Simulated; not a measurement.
# Si2Sn2Ca2O10, a composed functional: a self-consistent calculation at fixed positions

Program: an electronic-structure code (development build), plane waves with its own PAW datasets. The cell is a slab in vacuum. It was generated, and needn't be a real material.

## Input

Lengths are in Å, energies in eV and positions fractional. Keys for the starting density, mixing and convergence are left out.

```yaml
crystal:
  lattice:
    - [5.542418, 0.0, 0.0]
    - [-1.533845, 5.350551, 0.0]
    - [0.0, 0.0, 22.73124571]
  atoms:
    - { symbol: Si, position: [0.841842, 0.213849, 0.37405937] }
    - { symbol: Si, position: [0.427272, 0.052484, 0.51750975] }
    - { symbol: Sn, position: [0.636535, 0.627932, 0.4477386] }
    - { symbol: Sn, position: [0.85336, 0.830814, 0.58966614] }
    - { symbol: Ca, position: [0.076775, 0.392743, 0.51793652] }
    - { symbol: Ca, position: [0.185404, 0.86028, 0.37393463] }
    - { symbol: O, position: [0.43541, 0.61586, 0.37539921] }
    - { symbol: O, position: [0.824805, 0.648014, 0.51787384] }
    - { symbol: O, position: [0.494978, 0.618866, 0.61671244] }
    - { symbol: O, position: [0.852787, 0.987593, 0.4211653] }
    - { symbol: O, position: [0.198341, 0.05397, 0.56453652] }
    - { symbol: O, position: [0.418265, 0.272664, 0.4711149] }
    - { symbol: O, position: [0.372702, 0.77767, 0.48307786] }
    - { symbol: O, position: [0.692644, 0.110676, 0.55267551] }
    - { symbol: O, position: [0.901351, 0.477757, 0.40837032] }
    - { symbol: O, position: [0.000685, 0.568615, 0.62606537] }
kpoints:
  mp_grid: { grid: [4, 4, 1], shift: [0.0, 0.5, 0.0] }
magnetization:
  spin_polarized: false
scf:
  occupations: { method: cold, width: 0.1283 }
  lower_state_search: "off"
hamiltonian:
  pseudopotentials: { kind: paw }
  xc: { exchange: pbe, correlation: pbe }
efield:
  axis: 3
  dipole_correction: true
  amplitude: -0.195
basis:
  ecutwfc: 420
```

## Result

- Free energy: -22629.6618 eV per cell, -1414.3539 eV per atom (its zero depends on the PAW datasets)
- Energy extrapolated to zero smearing: -22629.6727 eV per cell
- Valence electrons: 116
- k-points at the start of the run: 8
- Spin: not polarised

Electrons near each atom are the smooth valence density's integral over a sphere (radii in Å: Si 1.40, Sn 1.40, Ca 1.40, O 0.95). The spheres may overlap, only waves up to 11 Å⁻¹ are summed, and the values aren't ionic charges.

| Atom | Electrons |
|---|---|
| Si 1 | 4.88 |
| Si 2 | 6.95 |
| Sn 3 | 12.99 |
| Sn 4 | 12.66 |
| Ca 5 | 8.52 |
| Ca 6 | 8.47 |
| O 7 | 5.62 |
| O 8 | 5.88 |
| O 9 | 5.31 |
| O 10 | 5.80 |
| O 11 | 5.82 |
| O 12 | 5.86 |
| O 13 | 5.85 |
| O 14 | 5.81 |
| O 15 | 5.85 |
| O 16 | 5.37 |

Long-wave Fourier components of the smooth valence density, as its integral over the cell times exp(-iG·r), in electrons:

| h k l | d, Å | Re | Im |
|---|---|---|---|
| 0 0 1 | 22.731 | -100 | -3.98 |
| 0 0 2 | 11.366 | 60.7 | 4.79 |
| 0 0 3 | 7.577 | -17.1 | -2.03 |
| 0 0 4 | 5.683 | -12.6 | -1.77 |
| 0 1 0 | 5.351 | -7.78 | 24.1 |
| 1 0 0 | 5.328 | 4.75 | 11.0 |
| 0 1 1 | 5.208 | 6.15 | -17.6 |
| 0 1 -1 | 5.208 | 6.47 | -20.0 |
| 1 0 1 | 5.187 | -6.56 | -5.57 |
| 1 0 -1 | 5.187 | 0.51 | -15.2 |
| 0 1 2 | 4.841 | -3.29 | 1.28 |
| 0 1 -2 | 4.841 | -2.74 | 10.2 |
| 1 0 2 | 4.824 | 3.10 | -0.22 |
| 1 0 -2 | 4.824 | -5.59 | 16.7 |

This state isn't known to be the ground state.
